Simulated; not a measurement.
# Cl8SbI3, a composed functional: a self-consistent calculation at fixed positions

Program: an electronic-structure code (development build), plane waves with its own PAW datasets. The cell is strained, with displaced atoms. It was generated, and needn't be a real material.

## Input

Lengths are in Å, energies in eV and positions fractional. Keys for the starting density, mixing and convergence are left out.

```yaml
crystal:
  lattice:
    - [7.144651, 0.018849, 0.018938]
    - [1.068311, 7.158026, 0.019747]
    - [1.000807, 0.102665, 7.836721]
  atoms:
    - { symbol: Cl, position: [0.480491, 0.257507, 0.94545] }
    - { symbol: Cl, position: [0.466169, 0.78568, 0.070804] }
    - { symbol: Cl, position: [0.841822, 0.270426, 0.534899] }
    - { symbol: Cl, position: [0.169278, 0.797655, 0.509643] }
    - { symbol: Cl, position: [0.712158, 0.683875, 0.437136] }
    - { symbol: Cl, position: [0.257446, 0.277131, 0.599748] }
    - { symbol: Sb, position: [0.023344, 0.523233, 0.51258] }
    - { symbol: I, position: [0.001335, 0.002606, 0.984997] }
    - { symbol: I, position: [0.658384, 0.238628, 0.168496] }
    - { symbol: I, position: [0.360762, 0.752366, 0.841032] }
    - { symbol: Cl, position: [0.103286, 0.440219, 0.23379] }
    - { symbol: Cl, position: [0.881814, 0.541011, 0.811169] }
kpoints:
  mp_grid: { grid: [3, 3, 3], shift: [0.5, 0.0, 0.0] }
magnetization:
  spin_polarized: false
scf:
  occupations: { method: fermi_dirac }
  lower_state_search: "off"
hamiltonian:
  pseudopotentials: { kind: paw }
  xc:
    exchange: { pbe: { weight: 1.0, kappa: 0.486, mu: 0.2693 } }
    correlation: { pbe: { weight: 1.0, beta: 0.0587 } }
basis:
  ecutwfc: 420
```

## Result

- Free energy: -37834.9625 eV per cell, -3152.9135 eV per atom (its zero depends on the PAW datasets)
- Energy extrapolated to zero smearing: -37834.9606 eV per cell
- Valence electrons: 122
- k-points at the start of the run: 14
- Spin: not polarised

Electrons near each atom are the smooth valence density's integral over a sphere (radii in Å: Cl 1.28, Sb 1.40, I 1.40). The spheres may overlap, only waves up to 11 Å⁻¹ are summed, and the values aren't ionic charges.

| Atom | Electrons |
|---|---|
| Cl 1 | 6.17 |
| Cl 2 | 6.38 |
| Cl 3 | 6.22 |
| Cl 4 | 6.16 |
| Cl 5 | 6.16 |
| Cl 6 | 6.17 |
| Sb 7 | 13.23 |
| I 8 | 14.94 |
| I 9 | 14.96 |
| I 10 | 15.19 |
| Cl 11 | 6.24 |
| Cl 12 | 6.17 |

Long-wave Fourier components of the smooth valence density, as its integral over the cell times exp(-iG·r), in electrons:

| h k l | d, Å | Re | Im |
|---|---|---|---|
| 0 0 1 | 7.834 | 9.03 | 4.10 |
| 0 1 0 | 7.154 | -9.73 | 0.13 |
| 1 0 0 | 7.008 | 12.4 | -2.77 |
| 1 0 1 | 5.583 | -2.14 | 3.10 |
| 1 1 0 | 5.421 | 13.0 | -3.44 |
| 0 1 1 | 5.323 | 9.79 | -1.86 |
| 0 1 -1 | 5.244 | 43.3 | -0.80 |
| 1 0 -1 | 4.924 | -34.2 | -1.75 |
| 1 1 1 | 4.703 | 43.6 | -0.54 |
| 1 -1 0 | 4.674 | -24.5 | -0.12 |
| 1 1 -1 | 4.247 | 17.7 | -0.64 |
| 1 -1 1 | 4.151 | 7.99 | 4.12 |
| 0 0 2 | 3.917 | 23.0 | -0.65 |
| 1 -1 -1 | 3.889 | 10.8 | -1.24 |

This state isn't known to be the ground state.
